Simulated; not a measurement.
# B6Ni3Er2, PBE: a self-consistent calculation at fixed positions

Program: an electronic-structure code (development build), plane waves with its own PAW datasets. The cell is strained, with displaced atoms. It was generated, and needn't be a real material.

## Input

Lengths are in Å, energies in eV and positions fractional. Keys for the starting density, mixing and convergence are left out.

```yaml
crystal:
  lattice:
    - [3.941459, 4.420723, 0.076103]
    - [3.940905, -4.420228, -0.036316]
    - [-0.017886, -0.045087, -3.55031]
  atoms:
    - { symbol: B, position: [0.332835, 0.325542, 0.53521] }
    - { symbol: B, position: [0.670318, 0.663635, 0.478605] }
    - { symbol: Ni, position: [0.039167, 0.997773, 0.528891] }
    - { symbol: B, position: [0.390701, 0.096036, 0.497557] }
    - { symbol: B, position: [0.606471, 0.937968, 0.431336] }
    - { symbol: B, position: [0.089256, 0.397688, 0.489834] }
    - { symbol: B, position: [0.899094, 0.632883, 0.49087] }
    - { symbol: Ni, position: [0.238433, 0.203667, 0.064469] }
    - { symbol: Ni, position: [0.798676, 0.802171, 0.048079] }
    - { symbol: Er, position: [0.268185, 0.711295, 0.023842] }
    - { symbol: Er, position: [0.721062, 0.291269, 0.990778] }
kpoints:
  mp_grid: { grid: [3, 3, 5], shift: [0.5, 0.5, 0.5] }
magnetization:
  spin_polarized: false
scf:
  occupations: { method: fermi_dirac }
  lower_state_search: "off"
hamiltonian:
  pseudopotentials: { kind: paw }
  xc: pbe
basis:
  ecutwfc: 420
```

## Result

- Free energy: -42628.1098 eV per cell, -3875.2827 eV per atom (its zero depends on the PAW datasets)
- Energy extrapolated to zero smearing: -42627.5345 eV per cell
- Valence electrons: 116
- k-points at the start of the run: 23
- Spin: not polarised

Electrons near each atom are the smooth valence density's integral over a sphere (radii in Å: B 1.15, Ni 1.38, Er 1.40). The spheres may overlap, only waves up to 11 Å⁻¹ are summed, and the values aren't ionic charges.

| Atom | Electrons |
|---|---|
| B 1 | 3.79 |
| B 2 | 3.64 |
| Ni 3 | 17.97 |
| B 4 | 3.66 |
| B 5 | 3.08 |
| B 6 | 3.12 |
| B 7 | 3.52 |
| Ni 8 | 18.49 |
| Ni 9 | 18.37 |
| Er 10 | 20.06 |
| Er 11 | 20.05 |

Long-wave Fourier components of the smooth valence density, as its integral over the cell times exp(-iG·r), in electrons:

| h k l | d, Å | Re | Im |
|---|---|---|---|
| 0 1 0 | 5.883 | 15.4 | -0.07 |
| 1 0 0 | 5.883 | 14.4 | -4.84 |
| 1 -1 0 | 4.419 | 15.1 | -9.03 |
| 1 1 0 | 3.941 | 12.2 | 1.54 |
| 0 0 1 | 3.549 | 34.6 | -9.84 |
| 1 0 -1 | 3.072 | -8.24 | 2.07 |
| 0 1 1 | 3.052 | -9.45 | -0.41 |
| 0 1 -1 | 3.026 | -14.0 | 0.83 |
| 1 0 1 | 3.007 | -14.3 | 4.29 |
| 0 2 0 | 2.942 | -33.4 | 1.02 |
| 2 0 0 | 2.941 | -39.8 | -2.25 |
| 1 -1 -1 | 2.802 | -15.7 | 5.49 |
| 1 -2 0 | 2.760 | 37.8 | -3.71 |
| 2 -1 0 | 2.760 | 26.4 | -5.52 |

This state isn't known to be the ground state.
